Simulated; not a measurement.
# SrSeSbNi2Mg, r2SCAN: a self-consistent calculation at fixed positions

Program: an electronic-structure code (development build), plane waves with its own PAW datasets. The cell is a stack of two films. It was generated, and needn't be a real material.

## Input

Lengths are in Å, energies in eV and positions fractional. Keys for the starting density, mixing and convergence are left out.

```yaml
crystal:
  lattice:
    - [4.381309, -0.020624, 0.027317]
    - [2.208515, -3.740446, 0.001437]
    - [0.048849, 0.025235, 7.934479]
  atoms:
    - { symbol: Sr, position: [0.400753, 0.673299, 0.105229] }
    - { symbol: Se, position: [0.049402, 0.352445, 0.361385] }
    - { symbol: Sb, position: [0.295777, 0.550491, 0.781836] }
    - { symbol: Ni, position: [0.881164, 0.23659, 0.648418] }
    - { symbol: Ni, position: [0.57136, 0.904234, 0.869392] }
    - { symbol: Mg, position: [0.595341, 0.907408, 0.567256] }
kpoints:
  mp_grid: { grid: [5, 5, 3], shift: [0.0, 0.0, 0.5] }
magnetization:
  spin_polarized: false
scf:
  occupations: { method: fermi_dirac }
  lower_state_search: "off"
hamiltonian:
  pseudopotentials: { kind: paw }
  xc: r2scan
basis:
  ecutwfc: 500
```

## Result

- Free energy: -29151.0389 eV per cell, -4858.5065 eV per atom (its zero depends on the PAW datasets)
- Energy extrapolated to zero smearing: -29150.9921 eV per cell
- Valence electrons: 87
- k-points at the start of the run: 38
- Spin: not polarised

Electrons near each atom are the smooth valence density's integral over a sphere (radii in Å: Sr 1.40, Se 1.40, Sb 1.40, Ni 1.38, Mg 1.40). The spheres may overlap, only waves up to 11 Å⁻¹ are summed, and the values aren't ionic charges.

| Atom | Electrons |
|---|---|
| Sr 1 | 8.24 |
| Se 2 | 15.11 |
| Sb 3 | 13.41 |
| Ni 4 | 17.70 |
| Ni 5 | 17.81 |
| Mg 6 | 9.16 |

Long-wave Fourier components of the smooth valence density, as its integral over the cell times exp(-iG·r), in electrons:

| h k l | d, Å | Re | Im |
|---|---|---|---|
| 0 0 1 | 7.934 | -7.18 | 26.9 |
| 0 0 2 | 3.967 | -10.9 | 5.71 |
| 1 1 0 | 3.793 | -10.4 | -13.4 |
| 1 0 0 | 3.762 | -4.85 | 3.77 |
| 0 1 0 | 3.730 | -0.02 | -3.70 |
| 1 1 1 | 3.432 | -3.55 | 13.2 |
| 1 0 1 | 3.418 | -30.6 | -19.8 |
| 1 1 -1 | 3.413 | 6.93 | 3.24 |
| 0 1 -1 | 3.384 | 5.95 | 10.7 |
| 1 0 -1 | 3.381 | -11.0 | 4.81 |
| 0 1 1 | 3.367 | -0.98 | 30.8 |
| 1 1 2 | 2.752 | -13.3 | -29.8 |
| 1 0 2 | 2.749 | 3.61 | 2.00 |
| 1 1 -2 | 2.732 | -3.45 | 24.1 |

This state isn't known to be the ground state.
